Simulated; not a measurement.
# Ru2Zn6, LDA: a self-consistent calculation at fixed positions

Program: an electronic-structure code (development build), plane waves with its own PAW datasets. The cell is disordered. It was generated, and needn't be a real material.

## Input

Lengths are in Å, energies in eV and positions fractional. Keys for the starting density, mixing and convergence are left out.

```yaml
crystal:
  lattice:
    - [4.902614, -0.396538, 0.14853]
    - [0.511605, 5.69213, -0.044773]
    - [0.852649, 0.296362, 4.18705]
  atoms:
    - { symbol: Ru, position: [0.359313, 0.486775, 0.201599] }
    - { symbol: Ru, position: [0.858374, 0.328458, 0.204296] }
    - { symbol: Zn, position: [0.519606, 0.979949, 0.265035] }
    - { symbol: Zn, position: [0.617588, 0.216665, 0.771983] }
    - { symbol: Zn, position: [0.562357, 0.788094, 0.761821] }
    - { symbol: Zn, position: [0.9946, 0.95964, 0.497911] }
    - { symbol: Zn, position: [0.177897, 0.024281, 0.943691] }
    - { symbol: Zn, position: [0.959893, 0.548489, 0.66009] }
kpoints:
  mp_grid: { grid: [4, 3, 4], shift: [0.5, 0.0, 0.5] }
magnetization:
  spin_polarized: false
scf:
  occupations: { method: fermi_dirac }
  lower_state_search: "off"
hamiltonian:
  pseudopotentials: { kind: paw }
  xc: lda
basis:
  ecutwfc: 420
```

## Result

- Free energy: -30990.4510 eV per cell, -3873.8064 eV per atom (its zero depends on the PAW datasets)
- Energy extrapolated to zero smearing: -30990.3777 eV per cell
- Valence electrons: 104
- k-points at the start of the run: 24
- Spin: not polarised

Electrons near each atom are the smooth valence density's integral over a sphere (radii in Å: Ru 1.40, Zn 1.40). The spheres may overlap, only waves up to 11 Å⁻¹ are summed, and the values aren't ionic charges.

| Atom | Electrons |
|---|---|
| Ru 1 | 15.00 |
| Ru 2 | 15.39 |
| Zn 3 | 11.65 |
| Zn 4 | 11.81 |
| Zn 5 | 11.77 |
| Zn 6 | 11.74 |
| Zn 7 | 11.70 |
| Zn 8 | 11.62 |

Long-wave Fourier components of the smooth valence density, as the integral over the cell of the density times exp(-iG·r), in electrons:

| h k l | d, Å | Re | Im |
|---|---|---|---|
| 0 1 0 | 5.697 | 5.79 | -7.75 |
| 1 0 0 | 4.798 | -2.60 | 5.82 |
| 0 0 1 | 4.163 | 2.40 | -2.00 |
| 1 -1 0 | 3.686 | -12.0 | 1.75 |
| 1 1 0 | 3.653 | 3.07 | -6.38 |
| 1 0 1 | 3.560 | -18.5 | -5.75 |
| 0 1 1 | 3.496 | -11.7 | -2.72 |
| 0 1 -1 | 3.241 | 9.45 | -13.8 |
| 1 1 1 | 3.105 | 3.59 | -17.8 |
| 1 -1 1 | 2.940 | 12.3 | 0.85 |
| 0 2 0 | 2.849 | 18.8 | 8.47 |
| 1 0 -1 | 2.847 | -3.20 | -9.84 |
| 1 -1 -1 | 2.609 | -12.1 | -0.71 |
| 1 1 -1 | 2.488 | 1.05 | -2.67 |

This state isn't known to be the ground state.
